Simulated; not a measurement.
# YCl6LiCs2, a composed functional: a self-consistent calculation at fixed positions

Program: an electronic-structure code (development build), plane waves with its own PAW datasets. The cell matches entry 4344486 of the Crystallography Open Database, at 1.024 times its volume per atom.

## Input

Lengths are in Å, energies in eV and positions fractional. Keys for the starting density, mixing and convergence are left out.

```yaml
crystal:
  lattice:
    - [0.0, 5.284405, 5.284405]
    - [5.284405, 0.0, 5.284405]
    - [5.284405, 5.284405, 0.0]
  atoms:
    - { symbol: "Y", position: [0.0, 0.0, 0.0] }
    - { symbol: Cl, position: [0.74954, 0.25046, 0.25046] }
    - { symbol: Cl, position: [0.25046, 0.74954, 0.25046] }
    - { symbol: Cl, position: [0.25046, 0.74954, 0.74954] }
    - { symbol: Cl, position: [0.74954, 0.25046, 0.74954] }
    - { symbol: Cl, position: [0.25046, 0.25046, 0.74954] }
    - { symbol: Cl, position: [0.74954, 0.74954, 0.25046] }
    - { symbol: Li, position: [0.5, 0.5, 0.5] }
    - { symbol: Cs, position: [0.25, 0.25, 0.25] }
    - { symbol: Cs, position: [0.75, 0.75, 0.75] }
kpoints:
  mp_grid: { grid: [3, 3, 3], shift: [0.0, 0.0, 0.0] }
magnetization:
  spin_polarized: false
scf:
  occupations: { method: fermi_dirac, width: 0.02 }
  lower_state_search: "off"
hamiltonian:
  pseudopotentials: { kind: paw }
  xc: { exchange: r2scan, correlation: pbe }
basis:
  ecutwfc: 500
```

## Result

- Free energy: -21962.0430 eV per cell, -2196.2043 eV per atom (its zero depends on the PAW datasets)
- Energy extrapolated to zero smearing: -21962.0430 eV per cell
- Valence electrons: 74
- k-points at the start of the run: 4
- Spin: not polarised

Electrons near each atom are the smooth valence density's integral over a sphere (radii in Å: Y 1.40, Cl 1.28, Li 1.40, Cs 1.40). The spheres may overlap, only waves up to 11 Å⁻¹ are summed, and the values aren't ionic charges.

| Atom | Electrons |
|---|---|
| Y 1 | 8.74 |
| Cl 2 | 6.28 |
| Cl 3 | 6.28 |
| Cl 4 | 6.28 |
| Cl 5 | 6.28 |
| Cl 6 | 6.28 |
| Cl 7 | 6.28 |
| Li 8 | 2.45 |
| Cs 9 | 6.69 |
| Cs 10 | 6.69 |

Long-wave Fourier components of the smooth valence density, as its integral over the cell times exp(-iG·r), in electrons:

| h k l | d, Å | Re | Im |
|---|---|---|---|
| 0 0 1 | 6.102 | 6.09 | 0.00 |
| 0 1 0 | 6.102 | 6.09 | 0.00 |
| 1 0 0 | 6.102 | 6.09 | 0.00 |
| 1 1 1 | 6.102 | 6.09 | 0.00 |
| 0 1 1 | 5.284 | 9.71 | 0.00 |
| 1 0 1 | 5.284 | 9.71 | 0.00 |
| 1 1 0 | 5.284 | 9.71 | 0.00 |
| 0 1 -1 | 3.737 | 7.70 | 0.00 |
| 1 0 -1 | 3.737 | 7.70 | 0.00 |
| 1 1 2 | 3.737 | 7.70 | 0.00 |
| 1 2 1 | 3.737 | 7.70 | 0.00 |
| 1 -1 0 | 3.737 | 7.70 | 0.00 |
| 2 1 1 | 3.737 | 7.70 | 0.00 |
| 0 1 2 | 3.187 | 3.70 | 0.00 |

This state isn't known to be the ground state.
